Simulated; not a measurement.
# Fe2V4O8, PBE: a self-consistent calculation at fixed positions

Program: an electronic-structure code (development build), plane waves with its own PAW datasets. The cell is disordered. It was generated, and needn't be a real material.

## Input

Lengths are in Å, energies in eV and positions fractional. Keys for the starting density, mixing and convergence are left out.

```yaml
crystal:
  lattice:
    - [5.177161, -0.610324, -0.980963]
    - [0.590401, 6.253888, -0.36282]
    - [0.074502, 0.582188, 5.236061]
  atoms:
    - { symbol: Fe, position: [0.385982, 0.896576, 0.135162] }
    - { symbol: Fe, position: [0.958209, 0.111321, 0.084038] }
    - { symbol: V, position: [0.63929, 0.441478, 0.708972] }
    - { symbol: V, position: [0.295684, 0.066632, 0.581151] }
    - { symbol: V, position: [0.85458, 0.788971, 0.427956] }
    - { symbol: V, position: [0.080854, 0.53839, 0.085962] }
    - { symbol: O, position: [0.484772, 0.587398, 0.31303] }
    - { symbol: O, position: [0.744209, 0.06589, 0.666143] }
    - { symbol: O, position: [0.054475, 0.306013, 0.75463] }
    - { symbol: O, position: [0.54687, 0.166969, 0.970025] }
    - { symbol: O, position: [0.872779, 0.350195, 0.384543] }
    - { symbol: O, position: [0.256262, 0.63449, 0.584884] }
    - { symbol: O, position: [0.667677, 0.787902, 0.909828] }
    - { symbol: O, position: [0.053101, 0.86054, 0.837926] }
kpoints:
  mp_grid: { grid: [4, 3, 4], shift: [0.5, 0.0, 0.0] }
magnetization:
  spin_polarized: false
scf:
  occupations: { method: fermi_dirac, width: 0.1118 }
  lower_state_search: "off"
hamiltonian:
  pseudopotentials: { kind: paw }
  xc: pbe
basis:
  ecutwfc: 420
```

## Result

- Free energy: -25130.4708 eV per cell, -1795.0336 eV per atom (its zero depends on the PAW datasets)
- Energy extrapolated to zero smearing: -25130.0821 eV per cell
- Valence electrons: 132
- k-points at the start of the run: 24
- Spin: not polarised

Electrons near each atom are the smooth valence density's integral over a sphere (radii in Å: Fe 1.40, V 1.40, O 0.95). The spheres may overlap, only waves up to 11 Å⁻¹ are summed, and the values aren't ionic charges.

| Atom | Electrons |
|---|---|
| Fe 1 | 15.51 |
| Fe 2 | 15.36 |
| V 3 | 11.68 |
| V 4 | 11.61 |
| V 5 | 11.72 |
| V 6 | 11.66 |
| O 7 | 5.46 |
| O 8 | 5.39 |
| O 9 | 5.43 |
| O 10 | 5.48 |
| O 11 | 5.36 |
| O 12 | 5.37 |
| O 13 | 5.37 |
| O 14 | 5.48 |

Long-wave Fourier components of the smooth valence density, as the integral over the cell of the density times exp(-iG·r), in electrons:

| h k l | d, Å | Re | Im |
|---|---|---|---|
| 0 1 0 | 6.283 | 13.4 | 4.44 |
| 1 0 0 | 5.215 | 9.35 | 1.73 |
| 0 0 1 | 5.173 | 8.08 | 0.51 |
| 0 1 1 | 4.101 | 20.8 | -5.88 |
| 1 0 -1 | 4.062 | 11.4 | 0.83 |
| 1 -1 0 | 4.018 | -6.71 | 1.58 |
| 1 1 0 | 4.008 | 4.39 | -13.1 |
| 0 1 -1 | 3.894 | -2.09 | 0.45 |
| 1 -1 -1 | 3.480 | -24.3 | 5.59 |
| 1 0 1 | 3.378 | -0.21 | -7.72 |
| 1 1 -1 | 3.346 | 7.83 | -5.65 |
| 0 2 0 | 3.142 | 9.77 | -2.79 |
| 1 1 1 | 3.017 | -5.49 | 0.69 |
| 1 -1 1 | 2.935 | 0.08 | 20.4 |

This state isn't known to be the ground state. Spin polarisation was switched off, and a magnetic state may lie much lower.
